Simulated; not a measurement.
# S8Y4K2Cu2, PBE: a self-consistent calculation at fixed positions

Program: an electronic-structure code (development build), plane waves with its own PAW datasets. The cell is a slab in vacuum. It was generated, and needn't be a real material.

## Input

Lengths are in Å, energies in eV and positions fractional. Keys for the starting density, mixing and convergence are left out.

```yaml
crystal:
  lattice:
    - [9.002529, 0.0, 0.0]
    - [2.660218, -14.148037, 0.0]
    - [0.0, 0.0, 14.472485]
  atoms:
    - { symbol: S, position: [0.28666, 0.361994, 0.138465] }
    - { symbol: S, position: [0.315129, 0.853715, 0.152261] }
    - { symbol: S, position: [0.394066, 0.589526, 0.098318] }
    - { symbol: S, position: [0.360854, 0.091998, 0.080828] }
    - { symbol: "Y", position: [0.003241, 0.892625, 0.184648] }
    - { symbol: "Y", position: [0.557207, 0.411308, 0.124401] }
    - { symbol: "Y", position: [0.657304, 0.055726, 0.050889] }
    - { symbol: "Y", position: [0.110548, 0.538788, 0.109814] }
    - { symbol: S, position: [0.97741, 0.995713, 0.014735] }
    - { symbol: S, position: [0.835936, 0.477399, 0.117146] }
    - { symbol: K, position: [0.633422, 0.728073, 0.101385] }
    - { symbol: K, position: [0.038567, 0.220941, 0.133029] }
    - { symbol: S, position: [0.986149, 0.7274, 0.104537] }
    - { symbol: S, position: [0.691291, 0.221193, 0.126598] }
    - { symbol: Cu, position: [0.23052, 0.737612, 0.062948] }
    - { symbol: Cu, position: [0.436121, 0.211463, 0.169703] }
kpoints:
  mp_grid: { grid: [2, 2, 1], shift: [0.5, 0.5, 0.0] }
magnetization:
  spin_polarized: false
scf:
  occupations: { method: fermi_dirac }
  lower_state_search: "off"
hamiltonian:
  pseudopotentials: { kind: paw }
  xc: pbe
basis:
  ecutwfc: 420
```

## Result

- Free energy: -38950.1294 eV per cell, -2434.3831 eV per atom (its zero depends on the PAW datasets)
- Energy extrapolated to zero smearing: -38950.0544 eV per cell
- Valence electrons: 148
- k-points at the start of the run: 2
- Spin: not polarised

Electrons near each atom are the smooth valence density's integral over a sphere (radii in Å: S 1.32, Y 1.40, K 1.40, Cu 1.40). The spheres may overlap, only waves up to 11 Å⁻¹ are summed, and the values aren't ionic charges.

| Atom | Electrons |
|---|---|
| S 1 | 5.33 |
| S 2 | 5.17 |
| S 3 | 5.31 |
| S 4 | 5.22 |
| Y 5 | 8.76 |
| Y 6 | 8.71 |
| Y 7 | 8.74 |
| Y 8 | 8.69 |
| S 9 | 5.11 |
| S 10 | 5.22 |
| K 11 | 7.81 |
| K 12 | 7.80 |
| S 13 | 5.35 |
| S 14 | 5.32 |
| Cu 15 | 18.43 |
| Cu 16 | 18.41 |

Long-wave Fourier components of the smooth valence density, as its integral over the cell times exp(-iG·r), in electrons:

| h k l | d, Å | Re | Im |
|---|---|---|---|
| 0 0 1 | 14.473 | 105 | -89.9 |
| 0 1 0 | 14.148 | 2.39 | -0.08 |
| 0 1 1 | 10.117 | -6.78 | 8.36 |
| 0 1 -1 | 10.117 | 8.87 | 4.59 |
| 1 0 0 | 8.848 | -8.98 | -23.5 |
| 1 1 0 | 8.215 | 16.7 | 30.8 |
| 1 0 1 | 7.549 | -20.1 | -7.37 |
| 1 0 -1 | 7.549 | 10.5 | -24.9 |
| 0 0 2 | 7.236 | 16.6 | -111 |
| 1 1 1 | 7.144 | 34.6 | 15.6 |
| 1 1 -1 | 7.144 | -3.99 | 24.8 |
| 0 2 0 | 7.074 | -24.9 | -10.1 |
| 1 -1 0 | 6.947 | -11.4 | -20.1 |
| 0 1 2 | 6.442 | -1.73 | 26.4 |

This state isn't known to be the ground state.
